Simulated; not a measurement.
# Sb4La4, r2SCAN: a self-consistent calculation at fixed positions

Program: an electronic-structure code (development build), plane waves with its own PAW datasets. The cell is a known structure type with other elements put in, then strained and with its atoms displaced. It was generated, and needn't be a real material.

## Input

Lengths are in Å, energies in eV and positions fractional. Keys for the starting density, mixing and convergence are left out.

```yaml
crystal:
  lattice:
    - [4.257195, 0.003663, 0.008095]
    - [-2.125425, 3.667553, 0.011862]
    - [0.026877, 0.060993, 13.902969]
  atoms:
    - { symbol: Sb, position: [0.331951, 0.621683, 0.264528] }
    - { symbol: Sb, position: [0.622578, 0.285956, 0.769443] }
    - { symbol: Sb, position: [0.03322, 0.024313, 0.021716] }
    - { symbol: Sb, position: [0.008486, 0.01641, 0.505305] }
    - { symbol: La, position: [0.327723, 0.61734, 0.620914] }
    - { symbol: La, position: [0.656137, 0.35379, 0.108419] }
    - { symbol: La, position: [0.256025, 0.617534, 0.88331] }
    - { symbol: La, position: [0.621845, 0.287942, 0.37737] }
kpoints:
  mp_grid: { grid: [5, 5, 2], shift: [0.5, 0.0, 0.0] }
magnetization:
  spin_polarized: false
scf:
  occupations: { method: fermi_dirac }
  lower_state_search: "off"
hamiltonian:
  pseudopotentials: { kind: paw }
  xc: r2scan
basis:
  ecutwfc: 500
```

## Result

- Free energy: -51059.5803 eV per cell, -6382.4475 eV per atom (its zero depends on the PAW datasets)
- Energy extrapolated to zero smearing: -51059.5608 eV per cell
- Valence electrons: 104
- k-points at the start of the run: 26
- Spin: not polarised

Electrons near each atom are the smooth valence density's integral over a sphere (radii in Å: Sb 1.40, La 1.40). The spheres may overlap, only waves up to 11 Å⁻¹ are summed, and the values aren't ionic charges.

| Atom | Electrons |
|---|---|
| Sb 1 | 13.48 |
| Sb 2 | 13.52 |
| Sb 3 | 13.75 |
| Sb 4 | 13.60 |
| La 5 | 8.37 |
| La 6 | 8.53 |
| La 7 | 8.43 |
| La 8 | 8.45 |

Long-wave Fourier components of the smooth valence density, as its integral over the cell times exp(-iG·r), in electrons:

| h k l | d, Å | Re | Im |
|---|---|---|---|
| 0 0 1 | 13.902 | 1.12 | -1.24 |
| 0 0 2 | 6.951 | 3.50 | 1.34 |
| 0 0 3 | 4.634 | -0.05 | -3.64 |
| 1 0 0 | 3.685 | -1.67 | -6.53 |
| 1 -1 0 | 3.680 | 3.64 | 0.66 |
| 0 1 0 | 3.669 | -1.69 | -7.95 |
| 1 0 1 | 3.569 | -3.02 | -0.31 |
| 1 -1 -1 | 3.558 | -7.63 | -0.30 |
| 1 -1 1 | 3.556 | 4.62 | -8.41 |
| 0 1 1 | 3.555 | 4.53 | -0.15 |
| 1 0 -1 | 3.555 | 5.70 | 1.00 |
| 0 1 -1 | 3.540 | -7.34 | -3.53 |
| 0 0 4 | 3.476 | 17.4 | -16.2 |
| 1 0 2 | 3.266 | 29.5 | -5.17 |

This state isn't known to be the ground state.
